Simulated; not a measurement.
# Au7K4Ge2, r2SCAN: a self-consistent calculation at fixed positions

Program: an electronic-structure code (development build), plane waves with its own PAW datasets. The cell is disordered. It was generated, and needn't be a real material.

## Input

Lengths are in Å, energies in eV and positions fractional. Keys for the starting density, mixing and convergence are left out.

```yaml
crystal:
  lattice:
    - [7.598862, 1.921817, 0.150747]
    - [0.604341, 7.335368, -0.070656]
    - [0.377447, 0.470524, 6.840473]
  atoms:
    - { symbol: Au, position: [0.498804, 0.923342, 0.136955] }
    - { symbol: K, position: [0.102474, 0.992292, 0.961674] }
    - { symbol: K, position: [0.873789, 0.85242, 0.471132] }
    - { symbol: Au, position: [0.288019, 0.337661, 0.93212] }
    - { symbol: Au, position: [0.955009, 0.63578, 0.909538] }
    - { symbol: Au, position: [0.559776, 0.657126, 0.457275] }
    - { symbol: Au, position: [0.570737, 0.342296, 0.236534] }
    - { symbol: Au, position: [0.238163, 0.967995, 0.456928] }
    - { symbol: Au, position: [0.485792, 0.972506, 0.727175] }
    - { symbol: Ge, position: [0.254319, 0.480907, 0.549338] }
    - { symbol: Ge, position: [0.440358, 0.634778, 0.955224] }
    - { symbol: K, position: [0.963882, 0.372446, 0.30819] }
    - { symbol: K, position: [0.694939, 0.283936, 0.74446] }
kpoints:
  mp_grid: { grid: [3, 3, 3], shift: [0.0, 0.0, 0.0] }
magnetization:
  spin_polarized: false
scf:
  occupations: { method: methfessel_paxton, width: 0.0851 }
  lower_state_search: "off"
hamiltonian:
  pseudopotentials: { kind: paw }
  xc: r2scan
basis:
  ecutwfc: 500
```

## Result

- Free energy: -106917.9378 eV per cell, -8224.4568 eV per atom (its zero depends on the PAW datasets)
- Energy extrapolated to zero smearing: -106917.9388 eV per cell
- Valence electrons: 197
- k-points at the start of the run: 14
- Spin: not polarised

Electrons near each atom are the smooth valence density's integral over a sphere (radii in Å: Au 1.40, K 1.40, Ge 1.40). The spheres may overlap, only waves up to 11 Å⁻¹ are summed, and the values aren't ionic charges.

| Atom | Electrons |
|---|---|
| Au 1 | 17.74 |
| K 2 | 7.87 |
| K 3 | 7.85 |
| Au 4 | 17.75 |
| Au 5 | 17.74 |
| Au 6 | 17.78 |
| Au 7 | 17.74 |
| Au 8 | 17.81 |
| Au 9 | 17.77 |
| Ge 10 | 12.45 |
| Ge 11 | 12.57 |
| K 12 | 7.87 |
| K 13 | 7.87 |

Long-wave Fourier components of the smooth valence density, as the integral over the cell of the density times exp(-iG·r), in electrons:

| h k l | d, Å | Re | Im |
|---|---|---|---|
| 1 0 0 | 7.398 | -48.6 | -25.0 |
| 0 1 0 | 6.960 | -6.02 | 14.3 |
| 0 0 1 | 6.835 | 4.15 | 2.46 |
| 1 1 0 | 6.144 | -16.2 | -10.6 |
| 1 0 1 | 5.213 | 12.4 | 7.10 |
| 0 1 1 | 4.968 | -14.6 | -7.15 |
| 1 0 -1 | 4.847 | -9.97 | -11.7 |
| 1 1 1 | 4.796 | -32.5 | 1.04 |
| 0 1 -1 | 4.790 | -2.71 | -8.32 |
| 1 -1 0 | 4.413 | -1.80 | -5.42 |
| 1 1 -1 | 4.372 | 1.57 | 34.3 |
| 2 1 0 | 3.810 | -8.37 | 29.3 |
| 1 -1 1 | 3.742 | -11.3 | -7.92 |
| 2 0 0 | 3.699 | 31.1 | 0.62 |

This state isn't known to be the ground state.
